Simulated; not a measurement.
# Zr4O8, a composed functional: a self-consistent calculation at fixed positions

Program: an electronic-structure code (development build), plane waves with its own PAW datasets. The cell matches entry 9007485 of the Crystallography Open Database, at 1.031 times its volume per atom.

## Input

Lengths are in Å, energies in eV and positions fractional. Keys for the starting density, mixing and convergence are left out.

```yaml
crystal:
  lattice:
    - [5.19771654, 0.0, 0.0]
    - [0.0, 5.26085693, 0.0]
    - [-0.86055799, 0.0, 5.29564981]
  atoms:
    - { symbol: Zr, position: [0.2758, 0.0411, 0.2082] }
    - { symbol: Zr, position: [0.7242, 0.5411, 0.2918] }
    - { symbol: Zr, position: [0.7242, 0.9589, 0.7918] }
    - { symbol: Zr, position: [0.2758, 0.4589, 0.7082] }
    - { symbol: O, position: [0.0703, 0.3359, 0.3406] }
    - { symbol: O, position: [0.9297, 0.8359, 0.1594] }
    - { symbol: O, position: [0.9297, 0.6641, 0.6594] }
    - { symbol: O, position: [0.0703, 0.1641, 0.8406] }
    - { symbol: O, position: [0.4423, 0.7549, 0.4789] }
    - { symbol: O, position: [0.5577, 0.2549, 0.0211] }
    - { symbol: O, position: [0.5577, 0.2451, 0.5211] }
    - { symbol: O, position: [0.4423, 0.7451, 0.9789] }
kpoints:
  mp_grid: { grid: [4, 4, 4], shift: [0.5, 0.5, 0.0] }
magnetization:
  spin_polarized: false
scf:
  occupations: { method: fermi_dirac }
  lower_state_search: "off"
hamiltonian:
  pseudopotentials: { kind: paw }
  xc: { exchange: { rpbe: 0.22, rpw86: 0.78 }, correlation: pbe }
basis:
  ecutwfc: 420
```

## Result

- Free energy: -21463.9517 eV per cell, -1788.6626 eV per atom (its zero depends on the PAW datasets)
- Energy extrapolated to zero smearing: -21463.9517 eV per cell
- Valence electrons: 96
- k-points at the start of the run: 16
- Spin: not polarised

Electrons near each atom are the smooth valence density's integral over a sphere (radii in Å: Zr 1.40, O 0.95). The spheres may overlap, only waves up to 11 Å⁻¹ are summed, and the values aren't ionic charges.

| Atom | Electrons |
|---|---|
| Zr 1 | 10.22 |
| Zr 2 | 10.22 |
| Zr 3 | 10.22 |
| Zr 4 | 10.22 |
| O 5 | 5.79 |
| O 6 | 5.79 |
| O 7 | 5.79 |
| O 8 | 5.79 |
| O 9 | 5.77 |
| O 10 | 5.77 |
| O 11 | 5.77 |
| O 12 | 5.77 |

Long-wave Fourier components of the smooth valence density, as its integral over the cell times exp(-iG·r), in electrons:

| h k l | d, Å | Re | Im |
|---|---|---|---|
| 1 0 0 | 5.130 | -6.29 | 0.00 |
| 0 1 1 | 3.732 | 12.3 | 0.00 |
| 0 1 -1 | 3.732 | 12.3 | 0.00 |
| 1 1 0 | 3.673 | -7.38 | 0.00 |
| 1 -1 0 | 3.673 | 7.38 | 0.00 |
| 1 1 -1 | 3.195 | 23.7 | 0.00 |
| 1 -1 -1 | 3.195 | 23.7 | 0.00 |
| 1 1 1 | 2.868 | -13.1 | 0.00 |
| 1 -1 1 | 2.868 | -13.1 | 0.00 |
| 0 0 2 | 2.648 | -8.38 | 0.00 |
| 0 2 0 | 2.630 | -7.17 | 0.00 |
| 2 0 0 | 2.565 | 4.22 | 0.00 |
| 1 0 -2 | 2.524 | -16.3 | 0.00 |
| 0 1 2 | 2.365 | 5.59 | 0.00 |

This state isn't known to be the ground state.
